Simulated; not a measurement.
# BiCsF5, PBEsol: a self-consistent calculation at fixed positions

Program: an electronic-structure code (development build), plane waves with its own PAW datasets. The cell is a crystal's, with a point defect. It was generated, and needn't be a real material.

## Input

Lengths are in Å, energies in eV and positions fractional. Keys for the starting density, mixing and convergence are left out.

```yaml
crystal:
  lattice:
    - [3.821747, 2.224358, 2.635429]
    - [-3.814997, 2.24295, 2.609791]
    - [0.019476, -4.440385, 2.59981]
  atoms:
    - { symbol: Bi, position: [0.994257, 0.993019, 0.01859] }
    - { symbol: Cs, position: [0.480242, 0.472047, 0.536461] }
    - { symbol: F, position: [0.122808, 0.711999, 0.741504] }
    - { symbol: F, position: [0.80495, 0.13612, 0.725504] }
    - { symbol: F, position: [0.297208, 0.183525, 0.850171] }
    - { symbol: F, position: [0.914635, 0.296318, 0.252528] }
    - { symbol: F, position: [0.171834, 0.898683, 0.26731] }
kpoints:
  mp_grid: { grid: [4, 4, 4], shift: [0.5, 0.0, 0.5] }
magnetization:
  spin_polarized: false
scf:
  occupations: { method: fermi_dirac }
  lower_state_search: "off"
hamiltonian:
  pseudopotentials: { kind: paw }
  xc: pbesol
total_charge: -2
basis:
  ecutwfc: 420
```

## Result

- Free energy: -21813.5512 eV per cell, -3116.2216 eV per atom (its zero depends on the PAW datasets)
- Energy extrapolated to zero smearing: -21813.5092 eV per cell
- Valence electrons: 61
- k-points at the start of the run: 32
- Spin: not polarised

Electrons near each atom are the smooth valence density's integral over a sphere (radii in Å: Bi 1.40, Cs 1.40, F 0.96). The spheres may overlap, only waves up to 11 Å⁻¹ are summed, and the values aren't ionic charges.

| Atom | Electrons |
|---|---|
| Bi 1 | 14.55 |
| Cs 2 | 6.85 |
| F 3 | 6.77 |
| F 4 | 6.82 |
| F 5 | 6.77 |
| F 6 | 6.81 |
| F 7 | 7.10 |

Long-wave Fourier components of the smooth valence density, as its integral over the cell times exp(-iG·r), in electrons:

| h k l | d, Å | Re | Im |
|---|---|---|---|
| 1 0 0 | 5.080 | 19.2 | -7.16 |
| 0 0 1 | 5.066 | 7.47 | 5.34 |
| 0 1 0 | 5.063 | 14.3 | -7.34 |
| 0 1 -1 | 3.853 | 13.3 | -1.19 |
| 1 0 -1 | 3.836 | 10.6 | 2.66 |
| 1 -1 0 | 3.818 | 5.31 | -3.98 |
| 1 1 0 | 3.392 | 21.5 | 0.18 |
| 1 0 1 | 3.381 | 11.6 | -7.22 |
| 0 1 1 | 3.360 | 13.7 | -2.34 |
| 1 1 -1 | 3.078 | 14.3 | 2.25 |
| 1 -1 1 | 3.061 | 7.86 | -1.43 |
| 1 -1 -1 | 3.038 | 8.92 | -2.62 |
| 1 1 1 | 2.615 | -12.7 | -3.45 |
| 2 0 0 | 2.540 | 0.11 | 2.20 |

This state isn't known to be the ground state.
